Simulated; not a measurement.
# CsMg, a composed functional: a self-consistent calculation at fixed positions

Program: an electronic-structure code (development build), plane waves with its own PAW datasets. The system is an isolated atom, molecule or cluster in a periodic box.

## Input

Lengths are in Å, energies in eV and positions fractional. Keys for the starting density, mixing and convergence are left out.

```yaml
crystal:
  lattice:
    - [12.196074, 0.0, 0.0]
    - [0.0, 10.407301, 0.0]
    - [0.0, 0.0, 16.322913]
  atoms:
    - { symbol: Cs, position: [0.406519657, 0.479516057, 0.690162707], spin: 0.5 }
    - { symbol: Mg, position: [0.593480343, 0.520483943, 0.309837293], spin: 0.5 }
kpoints:
  mp_grid: { grid: [1, 1, 1], shift: [0.0, 0.0, 0.0] }
magnetization:
  spin_polarized: true
scf:
  occupations: { method: gaussian, width: 0.0823 }
hamiltonian:
  pseudopotentials: { kind: paw }
  xc: { exchange: { rpw86: 0.36, slater: 0.64 }, correlation: lda }
basis:
  ecutwfc: 420
```

## Result

- Free energy: -7522.7479 eV per cell, -3761.3739 eV per atom (its zero depends on the PAW datasets)
- Energy extrapolated to zero smearing: -7522.7476 eV per cell
- Valence electrons: 19
- k-points at the start of the run: 1
- Spin: collinear
- Total spin moment of the cell: about 1.0 μB

Electrons near each atom are the smooth valence density's integral over a sphere (radii in Å: Cs 1.40, Mg 1.40). The spheres may overlap, only waves up to 11 Å⁻¹ are summed, and the values aren't ionic charges. The spin moments are the program's own, from other spheres that don't overlap.

| Atom | Electrons | Spin moment, μB |
|---|---|---|
| Cs 1 | 6.63 | 0.55 |
| Mg 2 | 8.73 | 0.03 |

Long-wave Fourier components of the smooth valence density, as its integral over the cell times exp(-iG·r), in electrons:

| h k l | d, Å | Re | Im |
|---|---|---|---|
| 0 0 1 | 16.323 | -6.76 | -1.21 |
| 1 0 0 | 12.196 | -14.9 | 0.83 |
| 0 1 0 | 10.407 | -17.3 | 0.21 |
| 1 0 1 | 9.770 | 14.2 | 0.97 |
| 1 0 -1 | 9.770 | -3.61 | -1.66 |
| 0 1 1 | 8.775 | 8.21 | 1.62 |
| 0 1 -1 | 8.775 | 4.16 | -1.79 |
| 0 0 2 | 8.162 | -12.2 | 1.29 |
| 1 1 0 | 7.917 | 12.5 | -1.30 |
| 1 -1 0 | 7.917 | 14.9 | -0.88 |
| 1 1 1 | 7.123 | -14.3 | -0.98 |
| 1 1 -1 | 7.123 | 5.36 | 2.01 |
| 1 -1 1 | 7.123 | -12.0 | -1.43 |
| 1 -1 -1 | 7.123 | 1.32 | 2.12 |

This state isn't known to be the ground state.
